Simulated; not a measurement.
# P2Li2Be2, a composed functional: a self-consistent calculation at fixed positions

Program: an electronic-structure code (development build), plane waves with its own PAW datasets. The cell is a known structure type with other elements put in, at an estimated volume. It was generated, and needn't be a real material.

## Input

Lengths are in Å, energies in eV and positions fractional. Keys for the starting density, mixing and convergence are left out.

```yaml
crystal:
  lattice:
    - [3.612994, 0.0, 0.0]
    - [0.0, 3.612994, 0.0]
    - [0.0, 0.0, 5.993388]
  atoms:
    - { symbol: P, position: [0.0, 0.5, 0.7783] }
    - { symbol: P, position: [0.5, 0.0, 0.2217] }
    - { symbol: Li, position: [0.0, 0.5, 0.353] }
    - { symbol: Li, position: [0.5, 0.0, 0.647] }
    - { symbol: Be, position: [0.0, 0.0, 0.0] }
    - { symbol: Be, position: [0.5, 0.5, 0.0] }
kpoints:
  mp_grid: { grid: [3, 3, 2], shift: [0, 0, 0] }
magnetization:
  spin_polarized: false
scf:
  occupations: { method: gaussian, width: 0.0149 }
hamiltonian:
  pseudopotentials: { kind: paw }
  xc:
    exchange: pbe
    correlation: pbe
    exx: { coeff: 0.264, omega: 0.124 }
basis:
  ecutwfc: 420
```

## Result

The hybrid ran on the mesh above. Its free energy and density were then corrected to a 5×5×3 mesh, by adding the change that a PBE run showed between the two meshes.

- Free energy: -2111.6381 eV per cell, -351.9397 eV per atom (its zero depends on the PAW datasets)
- Valence electrons: 20
- k-points at the start of the run: 6
- Spin: not polarised

Electrons near each atom are the smooth valence density's integral over a sphere (radii in Å: P 1.39, Li 1.40, Be 1.31). The spheres may overlap, only waves up to 11 Å⁻¹ are summed, and the values aren't ionic charges.

| Atom | Electrons |
|---|---|
| P 1 | 4.77 |
| P 2 | 4.77 |
| Li 3 | 2.78 |
| Li 4 | 2.78 |
| Be 5 | 2.18 |
| Be 6 | 2.18 |

Long-wave Fourier components of the smooth valence density, as its integral over the cell times exp(-iG·r), in electrons:

| h k l | d, Å | Re | Im |
|---|---|---|---|
| 0 0 1 | 5.993 | 1.26 | 0.00 |
| 0 1 1 | 3.094 | 0.00 | -0.91 |
| 0 1 -1 | 3.094 | 0.00 | 0.91 |
| 1 0 1 | 3.094 | 0.00 | 0.91 |
| 1 0 -1 | 3.094 | 0.00 | -0.91 |
| 0 0 2 | 2.997 | -3.35 | 0.00 |
| 1 1 0 | 2.555 | -5.09 | 0.00 |
| 1 -1 0 | 2.555 | -5.09 | 0.00 |
| 1 1 1 | 2.350 | 2.11 | 0.00 |
| 1 1 -1 | 2.350 | 2.11 | 0.00 |
| 1 -1 1 | 2.350 | 2.11 | 0.00 |
| 1 -1 -1 | 2.350 | 2.11 | 0.00 |
| 0 1 2 | 2.307 | 0.00 | -3.67 |
| 0 1 -2 | 2.307 | 0.00 | 3.67 |

This state isn't known to be the ground state.
